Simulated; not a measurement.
# Fe4Br8, PBEsol: a self-consistent calculation at fixed positions

Program: an electronic-structure code (development build), plane waves with its own PAW datasets. The cell is a crystal's, with a point defect. It was generated, and needn't be a real material.

## Input

Lengths are in Å, energies in eV and positions fractional. Keys for the starting density, mixing and convergence are left out.

```yaml
crystal:
  lattice:
    - [5.727204, 3.425214, -0.062526]
    - [-3.551989, 6.389449, -0.098215]
    - [3.740535, 0.015351, 6.263491]
  atoms:
    - { symbol: Fe, position: [0.991594, 0.997797, 0.013553] }
    - { symbol: Fe, position: [0.999289, 0.495031, 0.996783] }
    - { symbol: Br, position: [0.502013, 0.248201, 0.997377] }
    - { symbol: Fe, position: [0.50033, 0.738089, 0.990982] }
    - { symbol: Br, position: [0.220385, 0.065149, 0.240161] }
    - { symbol: Br, position: [0.209931, 0.557918, 0.243854] }
    - { symbol: Br, position: [0.711992, 0.316336, 0.243101] }
    - { symbol: Br, position: [0.722051, 0.806213, 0.238646] }
    - { symbol: Fe, position: [0.285688, 0.194354, 0.76555] }
    - { symbol: Br, position: [0.275401, 0.68525, 0.774165] }
    - { symbol: Br, position: [0.782519, 0.440413, 0.75903] }
    - { symbol: Br, position: [0.786833, 0.936196, 0.755406] }
kpoints:
  mp_grid: { grid: [3, 3, 3], shift: [0.0, 0.5, 0.5] }
magnetization:
  spin_polarized: false
scf:
  occupations: { method: fermi_dirac }
  lower_state_search: "off"
hamiltonian:
  pseudopotentials: { kind: paw }
  xc: pbesol
basis:
  ecutwfc: 420
```

## Result

- Free energy: -39679.6088 eV per cell, -3306.6341 eV per atom (its zero depends on the PAW datasets)
- Energy extrapolated to zero smearing: -39679.2252 eV per cell
- Valence electrons: 120
- k-points at the start of the run: 14
- Spin: not polarised

Electrons near each atom are the smooth valence density's integral over a sphere (radii in Å: Fe 1.40, Br 1.40). The spheres may overlap, only waves up to 11 Å⁻¹ are summed, and the values aren't ionic charges.

| Atom | Electrons |
|---|---|
| Fe 1 | 15.22 |
| Fe 2 | 15.28 |
| Br 3 | 6.13 |
| Fe 4 | 15.24 |
| Br 5 | 6.00 |
| Br 6 | 5.99 |
| Br 7 | 6.04 |
| Br 8 | 6.04 |
| Fe 9 | 15.02 |
| Br 10 | 6.01 |
| Br 11 | 6.03 |
| Br 12 | 5.98 |

Long-wave Fourier components of the smooth valence density, as the integral over the cell of the density times exp(-iG·r), in electrons:

| h k l | d, Å | Re | Im |
|---|---|---|---|
| 0 1 0 | 6.965 | 1.16 | 0.24 |
| 0 0 1 | 6.268 | 53.4 | 8.70 |
| 1 0 0 | 5.933 | 7.54 | -7.74 |
| 1 0 1 | 5.844 | 17.3 | -4.41 |
| 0 1 -1 | 5.572 | -8.33 | 6.52 |
| 1 1 0 | 4.937 | -8.43 | -9.00 |
| 1 -1 1 | 4.766 | 5.32 | 15.3 |
| 1 1 1 | 4.235 | 1.40 | -18.4 |
| 1 -1 0 | 4.188 | 8.78 | 4.35 |
| 0 1 1 | 4.085 | 6.82 | 9.40 |
| 1 1 -1 | 3.599 | -1.54 | 1.04 |
| 1 0 -1 | 3.570 | -0.18 | 2.55 |
| 0 2 -1 | 3.531 | 2.15 | 6.41 |
| 1 0 2 | 3.512 | 13.4 | 5.19 |

This state isn't known to be the ground state. Spin polarisation was switched off, and a magnetic state may lie much lower.
